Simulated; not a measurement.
# Co2N4C2As, PBE0: a self-consistent calculation at fixed positions

Program: an electronic-structure code (development build), plane waves with its own PAW datasets. The cell is a crystal's, with a point defect. It was generated, and needn't be a real material.

## Input

Lengths are in Å, energies in eV and positions fractional. Keys for the starting density, mixing and convergence are left out.

```yaml
crystal:
  lattice:
    - [1.742938, 3.062562, -0.078667]
    - [-1.78314, 3.085772, -0.080122]
    - [0.004253, -0.267937, 10.428512]
  atoms:
    - { symbol: Co, position: [0.036468, 0.983153, 0.485938] }
    - { symbol: Co, position: [0.927327, 0.026376, 0.003327] }
    - { symbol: "N", position: [0.718474, 0.626692, 0.372903] }
    - { symbol: "N", position: [0.333265, 0.380606, 0.885856] }
    - { symbol: "N", position: [0.664922, 0.677854, 0.112757] }
    - { symbol: "N", position: [0.335712, 0.341414, 0.603364] }
    - { symbol: C, position: [0.740427, 0.650905, 0.246049] }
    - { symbol: C, position: [0.280782, 0.373019, 0.739303] }
    - { symbol: As, position: [0.681841, 0.593882, 0.729387] }
kpoints:
  mp_grid: { grid: [4, 4, 1], shift: [0, 0, 0] }
magnetization:
  spin_polarized: false
scf:
  occupations: { method: gaussian, width: 0.0364 }
hamiltonian:
  pseudopotentials: { kind: paw }
  xc: pbe0
basis:
  ecutwfc: 420
```

## Result

The hybrid ran on the mesh above. Its free energy and density were then corrected to a 6×6×2 mesh, by adding the change that a PBE run showed between the two meshes.

- Free energy: -17128.4590 eV per cell, -1903.1621 eV per atom (its zero depends on the PAW datasets)
- Valence electrons: 77
- k-points at the start of the run: 10
- Spin: not polarised

Electrons near each atom are the smooth valence density's integral over a sphere (radii in Å: Co 1.39, N 1.02, C 1.06, As 1.40). The spheres may overlap, only waves up to 11 Å⁻¹ are summed, and the values aren't ionic charges.

| Atom | Electrons |
|---|---|
| Co 1 | 15.99 |
| Co 2 | 16.00 |
| N 3 | 5.01 |
| N 4 | 4.76 |
| N 5 | 4.91 |
| N 6 | 4.95 |
| C 7 | 4.32 |
| C 8 | 4.57 |
| As 9 | 14.48 |

Long-wave Fourier components of the smooth valence density, as its integral over the cell times exp(-iG·r), in electrons:

| h k l | d, Å | Re | Im |
|---|---|---|---|
| 0 0 1 | 10.418 | -1.85 | 11.9 |
| 0 0 2 | 5.209 | 13.6 | -1.64 |
| 0 0 3 | 3.473 | 4.95 | -13.5 |
| 0 1 0 | 3.075 | 5.62 | 5.35 |
| 1 1 0 | 3.071 | 13.9 | -6.71 |
| 1 0 0 | 3.041 | 13.0 | 12.1 |
| 1 1 -1 | 2.988 | 1.52 | 7.49 |
| 0 1 -1 | 2.970 | -3.45 | 6.98 |
| 1 0 -1 | 2.939 | -4.02 | 13.4 |
| 0 1 1 | 2.929 | 5.71 | -12.5 |
| 1 1 1 | 2.905 | -0.73 | 4.61 |
| 1 0 1 | 2.899 | 1.78 | 1.21 |
| 1 1 -2 | 2.707 | 28.2 | 8.49 |
| 0 1 -2 | 2.679 | 31.0 | -8.77 |

This state isn't known to be the ground state.
